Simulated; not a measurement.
# Zn9Ho2, r2SCAN: a self-consistent calculation at fixed positions

Program: an electronic-structure code (development build), plane waves with its own PAW datasets. The cell is a crystal's, with a point defect. It was generated, and needn't be a real material.

## Input

Lengths are in Å, energies in eV and positions fractional. Keys for the starting density, mixing and convergence are left out.

```yaml
crystal:
  lattice:
    - [5.246211, 0.028624, -0.016509]
    - [-2.598317, 4.559737, -0.079404]
    - [-0.043314, -3.213601, 8.106994]
  atoms:
    - { symbol: Zn, position: [0.477394, 0.984745, 0.483669] }
    - { symbol: Zn, position: [0.327438, 0.671837, 0.004407] }
    - { symbol: Zn, position: [0.67501, 0.334213, 0.9965] }
    - { symbol: Ho, position: [0.992158, 0.00369, 0.008404] }
    - { symbol: Zn, position: [0.567517, 0.652334, 0.252881] }
    - { symbol: Zn, position: [0.594107, 0.140336, 0.25423] }
    - { symbol: Zn, position: [0.084032, 0.669357, 0.231583] }
    - { symbol: Zn, position: [0.396107, 0.317886, 0.76205] }
    - { symbol: Zn, position: [0.922773, 0.342017, 0.747886] }
    - { symbol: Zn, position: [0.410191, 0.826387, 0.75103] }
    - { symbol: Ho, position: [0.856619, 0.72047, 0.578677] }
kpoints:
  mp_grid: { grid: [4, 4, 3], shift: [0.0, 0.0, 0.5] }
magnetization:
  spin_polarized: false
scf:
  occupations: { method: fermi_dirac }
  lower_state_search: standard
hamiltonian:
  pseudopotentials: { kind: paw }
  xc: r2scan
basis:
  ecutwfc: 500
```

## Result

- Free energy: -52588.2371 eV per cell, -4780.7488 eV per atom (its zero depends on the PAW datasets)
- Energy extrapolated to zero smearing: -52587.8267 eV per cell
- Valence electrons: 150
- k-points at the start of the run: 26
- Spin: not polarised

Electrons near each atom are the smooth valence density's integral over a sphere (radii in Å: Zn 1.40, Ho 1.40). The spheres may overlap, only waves up to 11 Å⁻¹ are summed, and the values aren't ionic charges.

| Atom | Electrons |
|---|---|
| Zn 1 | 11.49 |
| Zn 2 | 11.64 |
| Zn 3 | 11.58 |
| Ho 4 | 18.93 |
| Zn 5 | 11.50 |
| Zn 6 | 11.49 |
| Zn 7 | 11.54 |
| Zn 8 | 11.55 |
| Zn 9 | 11.52 |
| Zn 10 | 11.49 |
| Ho 11 | 18.94 |

Long-wave Fourier components of the smooth valence density, as its integral over the cell times exp(-iG·r), in electrons:

| h k l | d, Å | Re | Im |
|---|---|---|---|
| 0 0 1 | 8.044 | 15.2 | 7.05 |
| 0 1 -1 | 4.524 | -11.7 | -11.0 |
| 1 0 0 | 4.471 | -8.48 | 10.4 |
| 1 -1 0 | 4.440 | -11.6 | -9.62 |
| 1 0 -1 | 4.311 | 3.96 | -16.7 |
| 1 -1 1 | 4.260 | 4.00 | 17.6 |
| 0 1 0 | 4.220 | 4.40 | 17.3 |
| 0 0 2 | 4.022 | -4.22 | -13.1 |
| 0 1 -2 | 3.715 | 6.00 | 5.00 |
| 1 0 1 | 3.600 | 12.4 | -3.62 |
| 1 -1 -1 | 3.598 | 6.75 | 4.69 |
| 1 0 -2 | 3.361 | 8.57 | 22.1 |
| 1 -1 2 | 3.326 | 8.50 | -15.8 |
| 0 1 1 | 3.255 | 7.88 | -16.3 |

This state isn't known to be the ground state.
